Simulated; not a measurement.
# NiCl2, a composed functional: a self-consistent calculation at fixed positions

Program: an electronic-structure code (development build), plane waves with its own PAW datasets. The cell matches entry 2310380 of the Crystallography Open Database, at 0.996 times its volume per atom.

## Input

Lengths are in Å, energies in eV and positions fractional. Keys for the starting density, mixing and convergence are left out.

```yaml
crystal:
  lattice:
    - [1.73890862, 1.00396386, 5.79136951]
    - [-1.73890862, 1.00396386, 5.79136951]
    - [0.0, -2.00791773, 5.79136951]
  atoms:
    - { symbol: Ni, position: [0.0, 0.0, 0.0], spin: 2.0 }
    - { symbol: Cl, position: [0.2551, 0.2551, 0.2551] }
    - { symbol: Cl, position: [0.7449, 0.7449, 0.7449] }
kpoints:
  mp_grid: { grid: [4, 4, 4], shift: [0, 0, 0] }
magnetization:
  spin_polarized: true
scf:
  occupations: { method: cold, width: 0.0319 }
hamiltonian:
  pseudopotentials: { kind: paw }
  xc: { preset: r2scan0, exx: 0.151 }
basis:
  ecutwfc: 500
```

## Result

The hybrid ran on the mesh above. Its free energy and density were then corrected to a 6×6×6 mesh, by adding the change that an r2SCAN run showed between the two meshes.

- Free energy: -8014.3399 eV per cell, -2671.4466 eV per atom (its zero depends on the PAW datasets)
- Valence electrons: 32
- k-points at the start of the run: 13
- Spin: collinear
- Total spin moment of the cell: about 2.0 μB

Electrons near each atom are the smooth valence density's integral over a sphere (radii in Å: Ni 1.38, Cl 1.28). The spheres may overlap, only waves up to 11 Å⁻¹ are summed, and the values aren't ionic charges. The spin moments are the program's own, from other spheres that don't overlap.

| Atom | Electrons | Spin moment, μB |
|---|---|---|
| Ni 1 | 17.18 | 1.70 |
| Cl 2 | 6.28 | 0.14 |
| Cl 3 | 6.28 | 0.14 |

Long-wave Fourier components of the smooth valence density, as its integral over the cell times exp(-iG·r), in electrons:

| h k l | d, Å | Re | Im |
|---|---|---|---|
| 1 1 1 | 5.791 | 17.4 | 0.00 |
| 0 0 1 | 2.968 | 13.1 | 0.00 |
| 0 1 0 | 2.968 | 13.1 | 0.00 |
| 1 0 0 | 2.968 | 13.1 | 0.00 |
| 2 2 2 | 2.896 | 6.76 | 0.00 |
| 0 1 1 | 2.846 | 6.63 | 0.00 |
| 1 0 1 | 2.846 | 6.63 | 0.00 |
| 1 1 0 | 2.846 | 6.63 | 0.00 |
| 1 1 2 | 2.475 | 17.1 | 0.00 |
| 1 2 1 | 2.475 | 17.1 | 0.00 |
| 2 1 1 | 2.475 | 17.1 | 0.00 |
| 1 2 2 | 2.276 | 10.8 | 0.00 |
| 2 1 2 | 2.276 | 10.8 | 0.00 |
| 2 2 1 | 2.276 | 10.8 | 0.00 |

This state isn't known to be the ground state.
